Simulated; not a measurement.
# Mg2Ge2O6Ag12F4I4, r2SCAN: a self-consistent calculation at fixed positions

Program: an electronic-structure code (development build), plane waves with its own PAW datasets. The cell is a stack of two films. It was generated, and needn't be a real material.

## Input

Lengths are in Å, energies in eV and positions fractional. Keys for the starting density, mixing and convergence are left out.

```yaml
crystal:
  lattice:
    - [6.012013, -0.011086, -0.021048]
    - [-0.008867, 4.801094, 0.004245]
    - [-0.064283, 0.016213, 18.353169]
  atoms:
    - { symbol: Mg, position: [0.324851, 0.642429, 0.048817] }
    - { symbol: Mg, position: [0.363832, 0.140169, 0.129064] }
    - { symbol: Ge, position: [0.887207, 0.631959, 0.123792] }
    - { symbol: Ge, position: [0.808497, 0.129391, 0.051797] }
    - { symbol: O, position: [0.95958, 0.805593, 0.039381] }
    - { symbol: O, position: [0.213364, 0.757153, 0.149082] }
    - { symbol: O, position: [0.068729, 0.339244, 0.087905] }
    - { symbol: O, position: [0.725064, 0.967666, 0.137944] }
    - { symbol: O, position: [0.476132, 0.009984, 0.030729] }
    - { symbol: O, position: [0.613739, 0.44147, 0.09235] }
    - { symbol: Ag, position: [0.649515, 0.351271, 0.231404] }
    - { symbol: Ag, position: [0.157353, 0.352294, 0.42804] }
    - { symbol: Ag, position: [0.660765, 0.348221, 0.625362] }
    - { symbol: Ag, position: [0.158845, 0.354114, 0.822233] }
    - { symbol: Ag, position: [0.415143, 0.851846, 0.330189] }
    - { symbol: Ag, position: [0.905685, 0.847733, 0.527021] }
    - { symbol: Ag, position: [0.406917, 0.850892, 0.724675] }
    - { symbol: Ag, position: [0.902826, 0.855275, 0.921728] }
    - { symbol: Ag, position: [0.909708, 0.854811, 0.32906] }
    - { symbol: Ag, position: [0.407021, 0.865779, 0.525431] }
    - { symbol: Ag, position: [0.90669, 0.851758, 0.723915] }
    - { symbol: Ag, position: [0.398354, 0.8564, 0.921435] }
    - { symbol: F, position: [0.661398, 0.846511, 0.232346] }
    - { symbol: F, position: [0.15235, 0.855338, 0.428062] }
    - { symbol: F, position: [0.653145, 0.84996, 0.627037] }
    - { symbol: F, position: [0.153221, 0.846082, 0.823091] }
    - { symbol: I, position: [0.153007, 0.348828, 0.230498] }
    - { symbol: I, position: [0.658486, 0.347675, 0.428274] }
    - { symbol: I, position: [0.15588, 0.358751, 0.623939] }
    - { symbol: I, position: [0.654659, 0.3424, 0.822879] }
kpoints:
  mp_grid: { grid: [3, 4, 1], shift: [0.0, 0.5, 0.0] }
magnetization:
  spin_polarized: false
scf:
  occupations: { method: fermi_dirac }
  lower_state_search: "off"
hamiltonian:
  pseudopotentials: { kind: paw }
  xc: r2scan
basis:
  ecutwfc: 500
```

## Result

- Free energy: -140459.1132 eV per cell, -4681.9704 eV per atom (its zero depends on the PAW datasets)
- Energy extrapolated to zero smearing: -140458.9901 eV per cell
- Valence electrons: 408
- k-points at the start of the run: 6
- Spin: not polarised

Electrons near each atom are the smooth valence density's integral over a sphere (radii in Å: Mg 1.40, Ge 1.40, O 0.95, Ag 1.40, F 0.96, I 1.40). The spheres may overlap, only waves up to 11 Å⁻¹ are summed, and the values aren't ionic charges.

| Atom | Electrons |
|---|---|
| Mg 1 | 9.40 |
| Mg 2 | 9.55 |
| Ge 3 | 14.02 |
| Ge 4 | 13.94 |
| O 5 | 5.85 |
| O 6 | 5.69 |
| O 7 | 5.77 |
| O 8 | 5.80 |
| O 9 | 5.69 |
| O 10 | 5.72 |
| Ag 11 | 17.94 |
| Ag 12 | 17.89 |
| Ag 13 | 17.89 |
| Ag 14 | 17.89 |
| Ag 15 | 17.88 |
| Ag 16 | 17.89 |
| Ag 17 | 17.90 |
| Ag 18 | 17.95 |
| Ag 19 | 17.89 |
| Ag 20 | 17.89 |
| Ag 21 | 17.90 |
| Ag 22 | 18.00 |
| F 23 | 6.71 |
| F 24 | 6.70 |
| F 25 | 6.70 |
| F 26 | 6.70 |
| I 27 | 15.15 |
| I 28 | 15.04 |
| I 29 | 15.04 |
| I 30 | 15.04 |

Long-wave Fourier components of the smooth valence density, as its integral over the cell times exp(-iG·r), in electrons:

| h k l | d, Å | Re | Im |
|---|---|---|---|
| 0 0 1 | 18.353 | -4.24 | -7.13 |
| 0 0 2 | 9.176 | -8.22 | -11.8 |
| 0 0 3 | 6.118 | -14.7 | -14.8 |
| 1 0 0 | 6.012 | 5.13 | 7.21 |
| 1 0 -1 | 5.725 | -4.23 | 3.89 |
| 1 0 1 | 5.701 | 13.0 | 5.09 |
| 1 0 -2 | 5.045 | -20.1 | -10.6 |
| 1 0 2 | 5.013 | 32.3 | 4.67 |
| 0 1 0 | 4.801 | 28.5 | 31.7 |
| 0 1 1 | 4.647 | -7.42 | 14.3 |
| 0 1 -1 | 4.643 | 16.9 | -7.30 |
| 0 0 4 | 4.588 | -19.7 | -13.6 |
| 1 0 -3 | 4.303 | 3.68 | 31.3 |
| 1 0 3 | 4.273 | -23.4 | -2.94 |

This state isn't known to be the ground state.
